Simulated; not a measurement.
# H2Cl2Er2, PBE: a self-consistent calculation at fixed positions

Program: an electronic-structure code (development build), plane waves with its own PAW datasets. The cell matches entry 1530725 of the Crystallography Open Database, at 1.000 times its volume per atom.

## Input

Lengths are in Å, energies in eV and positions fractional. Keys for the starting density, mixing and convergence are left out.

```yaml
crystal:
  lattice:
    - [1.852582, 3.208765, 0.0]
    - [-1.852582, 3.208765, 0.0]
    - [-1.852582, 1.069585, 9.06356]
  atoms:
    - { symbol: H, position: [0.198, 0.604, 0.594] }
    - { symbol: H, position: [0.802, 0.396, 0.406] }
    - { symbol: Cl, position: [0.3893, 0.2214, 0.1679] }
    - { symbol: Cl, position: [0.6107, 0.7786, 0.8321] }
    - { symbol: Er, position: [0.11723, 0.76554, 0.35169] }
    - { symbol: Er, position: [0.88277, 0.23446, 0.64831] }
kpoints:
  mp_grid: { grid: [6, 6, 2], shift: [0.0, 0.5, 0.5] }
magnetization:
  spin_polarized: false
scf:
  occupations: { method: fermi_dirac }
  lower_state_search: "off"
hamiltonian:
  pseudopotentials: { kind: paw }
  xc: pbe
basis:
  ecutwfc: 420
```

## Result

- Free energy: -26371.1351 eV per cell, -4395.1892 eV per atom (its zero depends on the PAW datasets)
- Energy extrapolated to zero smearing: -26370.5792 eV per cell
- Valence electrons: 60
- k-points at the start of the run: 21
- Spin: not polarised

Electrons near each atom are the smooth valence density's integral over a sphere (radii in Å: H 0.66, Cl 1.28, Er 1.40). The spheres may overlap, only waves up to 11 Å⁻¹ are summed, and the values aren't ionic charges.

| Atom | Electrons |
|---|---|
| H 1 | 0.71 |
| H 2 | 0.71 |
| Cl 3 | 6.27 |
| Cl 4 | 6.27 |
| Er 5 | 20.08 |
| Er 6 | 20.08 |

Long-wave Fourier components of the smooth valence density, as its integral over the cell times exp(-iG·r), in electrons:

| h k l | d, Å | Re | Im |
|---|---|---|---|
| 0 0 1 | 9.064 | -19.9 | 0.00 |
| 0 0 2 | 4.532 | -14.8 | 0.00 |
| 0 1 1 | 3.187 | 17.0 | 0.00 |
| 1 0 0 | 3.187 | 17.0 | 0.00 |
| 1 1 0 | 3.187 | 17.0 | 0.00 |
| 1 0 -1 | 3.123 | 3.00 | 0.00 |
| 0 1 0 | 3.123 | 3.00 | 0.00 |
| 1 1 1 | 3.123 | 3.00 | 0.00 |
| 0 0 3 | 3.021 | 20.7 | 0.00 |
| 0 1 2 | 2.902 | -33.9 | 0.00 |
| 1 1 -1 | 2.902 | -33.9 | 0.00 |
| 1 0 1 | 2.902 | -33.9 | 0.00 |
| 1 0 -2 | 2.764 | -16.3 | 0.00 |
| 0 1 -1 | 2.764 | -16.3 | 0.00 |

This state isn't known to be the ground state.
